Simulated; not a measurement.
# ReSe2Co2, r2SCAN: a self-consistent calculation at fixed positions

Program: an electronic-structure code (development build), plane waves with its own PAW datasets. The cell is a known structure type with other elements put in, then strained and with its atoms displaced. It was generated, and needn't be a real material.

## Input

Lengths are in Å, energies in eV and positions fractional. Keys for the starting density, mixing and convergence are left out.

```yaml
crystal:
  lattice:
    - [-0.003309, 3.589516, -0.006403]
    - [3.569826, -0.003309, 0.011587]
    - [1.762936, 1.804334, -6.337324]
  atoms:
    - { symbol: Re, position: [0.047862, 0.991741, 0.99989] }
    - { symbol: Se, position: [0.369783, 0.358906, 0.295954] }
    - { symbol: Se, position: [0.646862, 0.626305, 0.715059] }
    - { symbol: Co, position: [0.763709, 0.233088, 0.514698] }
    - { symbol: Co, position: [0.225175, 0.769248, 0.497071] }
kpoints:
  mp_grid: { grid: [5, 5, 3], shift: [0.0, 0.0, 0.5] }
magnetization:
  spin_polarized: false
scf:
  occupations: { method: fermi_dirac }
  lower_state_search: "off"
hamiltonian:
  pseudopotentials: { kind: paw }
  xc: r2scan
basis:
  ecutwfc: 500
```

## Result

- Free energy: -32094.1471 eV per cell, -6418.8294 eV per atom (its zero depends on the PAW datasets)
- Energy extrapolated to zero smearing: -32094.0375 eV per cell
- Valence electrons: 81
- k-points at the start of the run: 38
- Spin: not polarised

Electrons near each atom are the smooth valence density's integral over a sphere (radii in Å: Re 1.40, Se 1.40, Co 1.39). The spheres may overlap, only waves up to 11 Å⁻¹ are summed, and the values aren't ionic charges.

| Atom | Electrons |
|---|---|
| Re 1 | 13.06 |
| Se 2 | 15.50 |
| Se 3 | 15.56 |
| Co 4 | 17.54 |
| Co 5 | 17.55 |

Long-wave Fourier components of the smooth valence density, as its integral over the cell times exp(-iG·r), in electrons:

| h k l | d, Å | Re | Im |
|---|---|---|---|
| 0 0 1 | 6.340 | -25.8 | 1.42 |
| 1 0 1 | 3.457 | -9.39 | -1.59 |
| 1 0 0 | 3.451 | -2.94 | -1.88 |
| 0 1 0 | 3.442 | -3.29 | -0.27 |
| 0 1 1 | 3.430 | -5.26 | 0.41 |
| 0 0 2 | 3.170 | 14.9 | -0.54 |
| 1 0 2 | 2.741 | 31.6 | -4.71 |
| 0 1 -1 | 2.736 | 21.3 | 1.72 |
| 1 0 -1 | 2.731 | 23.7 | -2.64 |
| 0 1 2 | 2.719 | 26.5 | -0.04 |
| 1 -1 0 | 2.534 | 3.05 | -5.19 |
| 1 1 1 | 2.529 | 2.60 | -2.22 |
| 1 -1 1 | 2.358 | 22.7 | -1.43 |
| 1 1 0 | 2.350 | 25.1 | -0.88 |

This state isn't known to be the ground state.
